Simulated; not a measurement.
# P8W4, PBE: a self-consistent calculation at fixed positions

Program: an electronic-structure code (development build), plane waves with its own PAW datasets. The cell is a slab in vacuum. It was generated, and needn't be a real material.

## Input

Lengths are in Å, energies in eV and positions fractional. Keys for the starting density, mixing and convergence are left out.

```yaml
crystal:
  lattice:
    - [3.067733, 0.0, 0.0]
    - [1.543586, 5.3818, 0.0]
    - [0.0, 0.0, 20.208408]
  atoms:
    - { symbol: P, position: [0.45777, 0.118397, 0.026881] }
    - { symbol: P, position: [0.49363, 0.123066, 0.273131] }
    - { symbol: P, position: [0.541411, 0.823156, 0.144946] }
    - { symbol: P, position: [0.598367, 0.832424, 0.38457] }
    - { symbol: P, position: [0.305495, 0.385551, 0.096875] }
    - { symbol: P, position: [0.363003, 0.335635, 0.341445] }
    - { symbol: P, position: [0.761776, 0.566854, 0.219543] }
    - { symbol: P, position: [0.740706, 0.547999, 0.472891] }
    - { symbol: W, position: [0.105513, 0.800374, 0.047533] }
    - { symbol: W, position: [0.143477, 0.756382, 0.295216] }
    - { symbol: W, position: [0.939872, 0.15985, 0.166615] }
    - { symbol: W, position: [0.914328, 0.121612, 0.420172] }
kpoints:
  mp_grid: { grid: [6, 4, 1], shift: [0.0, 0.0, 0.0] }
magnetization:
  spin_polarized: false
scf:
  occupations: { method: fermi_dirac }
  lower_state_search: "off"
hamiltonian:
  pseudopotentials: { kind: paw }
  xc: pbe
basis:
  ecutwfc: 420
```

## Result

- Free energy: -47580.4715 eV per cell, -3965.0393 eV per atom (its zero depends on the PAW datasets)
- Energy extrapolated to zero smearing: -47580.3683 eV per cell
- Valence electrons: 96
- k-points at the start of the run: 14
- Spin: not polarised

Electrons near each atom are the smooth valence density's integral over a sphere (radii in Å: P 1.39, W 1.40). The spheres may overlap, only waves up to 11 Å⁻¹ are summed, and the values aren't ionic charges.

| Atom | Electrons |
|---|---|
| P 1 | 5.13 |
| P 2 | 5.49 |
| P 3 | 5.43 |
| P 4 | 5.48 |
| P 5 | 5.29 |
| P 6 | 5.54 |
| P 7 | 5.29 |
| P 8 | 4.25 |
| W 9 | 12.73 |
| W 10 | 12.96 |
| W 11 | 12.89 |
| W 12 | 12.73 |

Long-wave Fourier components of the smooth valence density, as its integral over the cell times exp(-iG·r), in electrons:

| h k l | d, Å | Re | Im |
|---|---|---|---|
| 0 0 1 | 20.208 | 5.02 | -61.0 |
| 0 0 2 | 10.104 | -0.60 | -1.05 |
| 0 0 3 | 6.736 | 4.89 | -20.0 |
| 0 1 0 | 5.382 | 15.4 | 3.09 |
| 0 1 1 | 5.200 | 4.00 | -3.44 |
| 0 1 -1 | 5.200 | 1.28 | 14.5 |
| 0 0 4 | 5.052 | -2.26 | -2.70 |
| 0 1 2 | 4.750 | 2.31 | 0.49 |
| 0 1 -2 | 4.750 | 4.04 | -1.16 |
| 0 1 3 | 4.205 | -2.81 | 6.28 |
| 0 1 -3 | 4.205 | 6.79 | 23.6 |
| 0 0 5 | 4.042 | 2.71 | -9.75 |
| 0 1 4 | 3.683 | 16.3 | 15.3 |
| 0 1 -4 | 3.683 | -25.3 | 5.60 |

This state isn't known to be the ground state.
